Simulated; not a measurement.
# Nd4Pb2Zn10, PBE: a self-consistent calculation at fixed positions

Program: an electronic-structure code (development build), plane waves with its own PAW datasets. The cell is a slab in vacuum. It was generated, and needn't be a real material.

## Input

Lengths are in Å, energies in eV and positions fractional. Keys for the starting density, mixing and convergence are left out.

```yaml
crystal:
  lattice:
    - [10.13369, 0.0, 0.0]
    - [1.176753, 8.526269, 0.0]
    - [0.0, 0.0, 20.52750132]
  atoms:
    - { symbol: Nd, position: [0.654355, 0.346957, 0.51306735] }
    - { symbol: Nd, position: [0.112095, 0.522239, 0.52981479] }
    - { symbol: Nd, position: [0.895485, 0.938549, 0.51750215] }
    - { symbol: Nd, position: [0.47312, 0.995168, 0.4224159] }
    - { symbol: Pb, position: [0.575436, 0.997709, 0.57706134] }
    - { symbol: Pb, position: [0.190542, 0.866627, 0.46974627] }
    - { symbol: Zn, position: [0.829662, 0.610795, 0.4661452] }
    - { symbol: Zn, position: [0.356064, 0.344636, 0.43919854] }
    - { symbol: Zn, position: [0.927141, 0.273779, 0.57771847] }
    - { symbol: Zn, position: [0.600791, 0.612347, 0.41407865] }
    - { symbol: Zn, position: [0.928718, 0.289365, 0.45019628] }
    - { symbol: Zn, position: [0.413642, 0.655006, 0.48855276] }
    - { symbol: Zn, position: [0.830533, 0.578635, 0.58592135] }
    - { symbol: Zn, position: [0.369415, 0.241126, 0.56206965] }
    - { symbol: Zn, position: [0.618986, 0.704475, 0.55115252] }
    - { symbol: Zn, position: [0.164536, 0.151158, 0.49763287] }
kpoints:
  mp_grid: { grid: [2, 2, 1], shift: [0.0, 0.5, 0.0] }
magnetization:
  spin_polarized: false
scf:
  occupations: { method: fermi_dirac }
  lower_state_search: "off"
hamiltonian:
  pseudopotentials: { kind: paw }
  xc: pbe
efield:
  axis: 3
  dipole_correction: true
  amplitude: 0.259
basis:
  ecutwfc: 420
```

## Result

- Free energy: -86314.4257 eV per cell, -5394.6516 eV per atom (its zero depends on the PAW datasets)
- Energy extrapolated to zero smearing: -86312.9227 eV per cell
- Valence electrons: 204
- k-points at the start of the run: 2
- Spin: not polarised

Electrons near each atom are the smooth valence density's integral over a sphere (radii in Å: Nd 1.40, Pb 1.40, Zn 1.40). The spheres may overlap, only waves up to 11 Å⁻¹ are summed, and the values aren't ionic charges.

| Atom | Electrons |
|---|---|
| Nd 1 | 11.50 |
| Nd 2 | 11.48 |
| Nd 3 | 11.45 |
| Nd 4 | 11.47 |
| Pb 5 | 12.11 |
| Pb 6 | 12.20 |
| Zn 7 | 11.22 |
| Zn 8 | 11.02 |
| Zn 9 | 11.11 |
| Zn 10 | 11.12 |
| Zn 11 | 11.08 |
| Zn 12 | 11.20 |
| Zn 13 | 11.24 |
| Zn 14 | 11.06 |
| Zn 15 | 11.32 |
| Zn 16 | 11.23 |

Long-wave Fourier components of the smooth valence density, as its integral over the cell times exp(-iG·r), in electrons:

| h k l | d, Å | Re | Im |
|---|---|---|---|
| 0 0 1 | 20.527 | -189 | 4.65 |
| 0 0 2 | 10.264 | 150 | -7.79 |
| 1 0 0 | 10.039 | -11.7 | 13.4 |
| 1 0 1 | 9.018 | -1.00 | -3.14 |
| 1 0 -1 | 9.018 | 18.7 | -17.8 |
| 0 1 0 | 8.526 | -14.8 | -5.59 |
| 0 1 1 | 7.874 | 18.1 | 5.40 |
| 0 1 -1 | 7.874 | 9.71 | 4.65 |
| 1 0 2 | 7.177 | 15.6 | -8.67 |
| 1 0 -2 | 7.177 | -18.4 | 14.5 |
| 1 1 0 | 6.987 | -23.7 | -31.9 |
| 0 0 3 | 6.843 | -98.2 | 8.37 |
| 1 1 1 | 6.614 | 14.5 | 19.7 |
| 1 1 -1 | 6.614 | 24.2 | 37.8 |

This state isn't known to be the ground state.
